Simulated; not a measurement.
# Co2Sb2S2, r2SCAN: a self-consistent calculation at fixed positions

Program: an electronic-structure code (development build), plane waves with its own PAW datasets. The cell is strained, with displaced atoms. It was generated, and needn't be a real material.

## Input

Lengths are in Å, energies in eV and positions fractional. Keys for the starting density, mixing and convergence are left out.

```yaml
crystal:
  lattice:
    - [4.99953, 0.078211, 0.016662]
    - [0.093924, 6.087958, 0.084841]
    - [0.012337, 0.052308, 3.537417]
  atoms:
    - { symbol: Co, position: [0.27882, 0.004712, 0.016297] }
    - { symbol: Co, position: [0.697973, 0.483009, 0.501574] }
    - { symbol: Sb, position: [0.0296, 0.400966, 0.971805] }
    - { symbol: Sb, position: [0.965135, 0.864196, 0.485035] }
    - { symbol: S, position: [0.466223, 0.648764, 0.019287] }
    - { symbol: S, position: [0.575585, 0.132245, 0.537566] }
kpoints:
  mp_grid: { grid: [4, 3, 5], shift: [0.5, 0.5, 0.5] }
magnetization:
  spin_polarized: false
scf:
  occupations: { method: fermi_dirac, width: 0.0652 }
hamiltonian:
  pseudopotentials: { kind: paw }
  xc: r2scan
basis:
  ecutwfc: 500
```

## Result

- Free energy: -25074.1803 eV per cell, -4179.0301 eV per atom (its zero depends on the PAW datasets)
- Energy extrapolated to zero smearing: -25074.1680 eV per cell
- Valence electrons: 76
- k-points at the start of the run: 30
- Spin: not polarised

Electrons near each atom are the smooth valence density's integral over a sphere (radii in Å: Co 1.39, Sb 1.40, S 1.32). The spheres may overlap, only waves up to 11 Å⁻¹ are summed, and the values aren't ionic charges.

| Atom | Electrons |
|---|---|
| Co 1 | 16.82 |
| Co 2 | 17.12 |
| Sb 3 | 13.16 |
| Sb 4 | 13.15 |
| S 5 | 5.41 |
| S 6 | 5.42 |

Long-wave Fourier components of the smooth valence density, as the integral over the cell of the density times exp(-iG·r), in electrons:

| h k l | d, Å | Re | Im |
|---|---|---|---|
| 0 1 0 | 6.084 | -1.50 | 0.33 |
| 1 0 0 | 4.998 | 7.66 | 0.92 |
| 1 1 0 | 3.922 | 0.25 | -20.8 |
| 1 -1 0 | 3.804 | 0.28 | -24.2 |
| 0 0 1 | 3.536 | -0.10 | -0.08 |
| 0 1 1 | 3.096 | 11.2 | -9.55 |
| 0 2 0 | 3.042 | 25.8 | 14.1 |
| 0 1 -1 | 3.020 | 6.84 | -4.22 |
| 1 0 1 | 2.895 | 0.21 | -28.2 |
| 1 0 -1 | 2.878 | 2.71 | -29.5 |
| 1 1 1 | 2.657 | -16.6 | -15.8 |
| 1 2 0 | 2.635 | -6.34 | 16.7 |
| 1 -1 -1 | 2.607 | -11.0 | 14.4 |
| 1 1 -1 | 2.596 | -15.5 | -12.2 |

This state isn't known to be the ground state. Spin polarisation was switched off, and a magnetic state may lie much lower.
